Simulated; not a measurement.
# HK, a composed functional: a self-consistent calculation at fixed positions

Program: an electronic-structure code (development build), plane waves with its own PAW datasets. The cell is a known structure type with other elements put in, then strained and with its atoms displaced. It was generated, and needn't be a real material.

## Input

Lengths are in Å, energies in eV and positions fractional. Keys for the starting density, mixing and convergence are left out.

```yaml
crystal:
  lattice:
    - [0.045045, 2.896629, 3.004635]
    - [3.016301, 0.017867, 3.031813]
    - [2.988841, 2.896347, 0.045327]
  atoms:
    - { symbol: H, position: [0.996626, 0.009386, 0.994486] }
    - { symbol: K, position: [0.517327, 0.494204, 0.471251] }
kpoints:
  mp_grid: { grid: [5, 5, 5], shift: [0.5, 0.5, 0.5] }
magnetization:
  spin_polarized: false
scf:
  occupations: { method: gaussian, width: 0.2921 }
  lower_state_search: "off"
hamiltonian:
  pseudopotentials: { kind: paw }
  xc:
    exchange: { pbe: { weight: 1.0, kappa: 0.456, mu: 0.2362 } }
    correlation: { pbe: { weight: 1.0, beta: 0.0665 } }
basis:
  ecutwfc: 420
```

## Result

- Free energy: -1551.8504 eV per cell, -775.9252 eV per atom (its zero depends on the PAW datasets)
- Energy extrapolated to zero smearing: -1551.8504 eV per cell
- Valence electrons: 10
- k-points at the start of the run: 63
- Spin: not polarised

Electrons near each atom are the smooth valence density's integral over a sphere (radii in Å: H 0.66, K 1.40). The spheres may overlap, only waves up to 11 Å⁻¹ are summed, and the values aren't ionic charges.

| Atom | Electrons |
|---|---|
| H 1 | 0.58 |
| K 2 | 7.81 |

Long-wave Fourier components of the smooth valence density, as its integral over the cell times exp(-iG·r), in electrons:

| h k l | d, Å | Re | Im |
|---|---|---|---|
| 1 1 1 | 3.451 | -4.70 | -0.61 |
| 0 1 0 | 3.423 | -4.70 | -0.26 |
| 1 0 0 | 3.383 | -4.64 | 0.62 |
| 0 0 1 | 3.383 | -4.58 | -0.97 |
| 1 1 0 | 2.995 | 5.86 | -0.40 |
| 0 1 1 | 2.979 | 5.73 | 1.06 |
| 1 0 1 | 2.888 | 5.66 | 0.39 |
| 1 2 1 | 2.138 | 3.76 | 0.45 |
| 1 0 -1 | 2.087 | 3.50 | -0.91 |
| 2 1 1 | 2.085 | 3.63 | 0.01 |
| 1 1 2 | 2.080 | 3.48 | 0.91 |
| 0 1 -1 | 2.072 | 3.55 | -0.49 |
| 1 -1 0 | 2.067 | 3.54 | -0.42 |
| 2 2 1 | 1.815 | -2.07 | -0.10 |

This state isn't known to be the ground state.
